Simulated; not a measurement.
# CeIn5CoBi, a composed functional +U: a self-consistent calculation at fixed positions

Program: an electronic-structure code (development build), plane waves with its own PAW datasets. The cell is a crystal's, with a point defect. It was generated, and needn't be a real material.

## Input

Lengths are in Å, energies in eV and positions fractional. Keys for the starting density, mixing and convergence are left out.

```yaml
crystal:
  lattice:
    - [4.93751, 0.005783, 0.009171]
    - [0.005783, 4.918244, -0.018499]
    - [0.015029, -0.030315, 7.971876]
  atoms:
    - { symbol: Ce, position: [0.050274, 0.93871, 0.011944] }
    - { symbol: In, position: [0.988457, 0.48636, 0.305189] }
    - { symbol: In, position: [0.562981, 0.998791, 0.314919] }
    - { symbol: In, position: [0.059856, 0.511482, 0.686934] }
    - { symbol: In, position: [0.510394, 0.04789, 0.653602] }
    - { symbol: Co, position: [0.948016, 0.947052, 0.529776] }
    - { symbol: In, position: [0.50757, 0.464406, 0.005524] }
    - { symbol: Bi, position: [0.483745, 0.546282, 0.432691] }
kpoints:
  mp_grid: { grid: [4, 4, 3], shift: [0.5, 0.0, 0.5] }
magnetization:
  spin_polarized: false
scf:
  occupations: { method: cold, width: 0.071 }
  lower_state_search: "off"
hamiltonian:
  pseudopotentials: { kind: paw }
  xc: { exchange: r2scan, correlation: pbe }
  hubbard:
    projectors: all-electron-ortho-atomic
    sites:
      - { species: Ce, l: f, u_eff: 5.69 }
      - { species: Co, l: d, u_eff: 2.4 }
basis:
  ecutwfc: 500
```

## Result

- Free energy: -52178.8352 eV per cell, -6522.3544 eV per atom (its zero depends on the PAW datasets)
- Energy extrapolated to zero smearing: -52178.8327 eV per cell
- Valence electrons: 109
- k-points at the start of the run: 24
- Spin: not polarised

Electrons near each atom are the smooth valence density's integral over a sphere (radii in Å: Ce 1.40, In 1.40, Co 1.39, Bi 1.40). The spheres may overlap, only waves up to 11 Å⁻¹ are summed, and the values aren't ionic charges.

| Atom | Electrons |
|---|---|
| Ce 1 | 9.24 |
| In 2 | 11.64 |
| In 3 | 11.79 |
| In 4 | 11.49 |
| In 5 | 11.56 |
| Co 6 | 16.65 |
| In 7 | 11.37 |
| Bi 8 | 13.26 |

Eigenvalues of the Hubbard occupation matrices (for one spin):

- Ce 1 4f: 0.00 0.00 0.00 0.00 0.00 0.01 0.51
- Co 6 3d: 0.72 0.78 0.82 0.88 0.90

Long-wave Fourier components of the smooth valence density, as its integral over the cell times exp(-iG·r), in electrons:

| h k l | d, Å | Re | Im |
|---|---|---|---|
| 0 0 1 | 7.972 | -26.2 | -5.01 |
| 1 0 0 | 4.938 | 0.36 | 3.32 |
| 0 1 0 | 4.918 | 0.28 | 5.86 |
| 1 0 1 | 4.205 | 0.59 | 0.10 |
| 0 1 -1 | 4.200 | -10.8 | -10.7 |
| 1 0 -1 | 4.191 | -10.0 | -12.2 |
| 0 1 1 | 4.171 | -7.90 | 0.12 |
| 0 0 2 | 3.986 | 12.5 | -1.96 |
| 1 1 0 | 3.489 | 1.71 | 17.2 |
| 1 -1 0 | 3.480 | 1.73 | 1.57 |
| 1 1 -1 | 3.199 | 13.6 | -7.79 |
| 1 -1 1 | 3.199 | 7.65 | -9.85 |
| 1 1 1 | 3.193 | 1.52 | -9.16 |
| 1 -1 -1 | 3.180 | 0.92 | -8.91 |

This state isn't known to be the ground state.
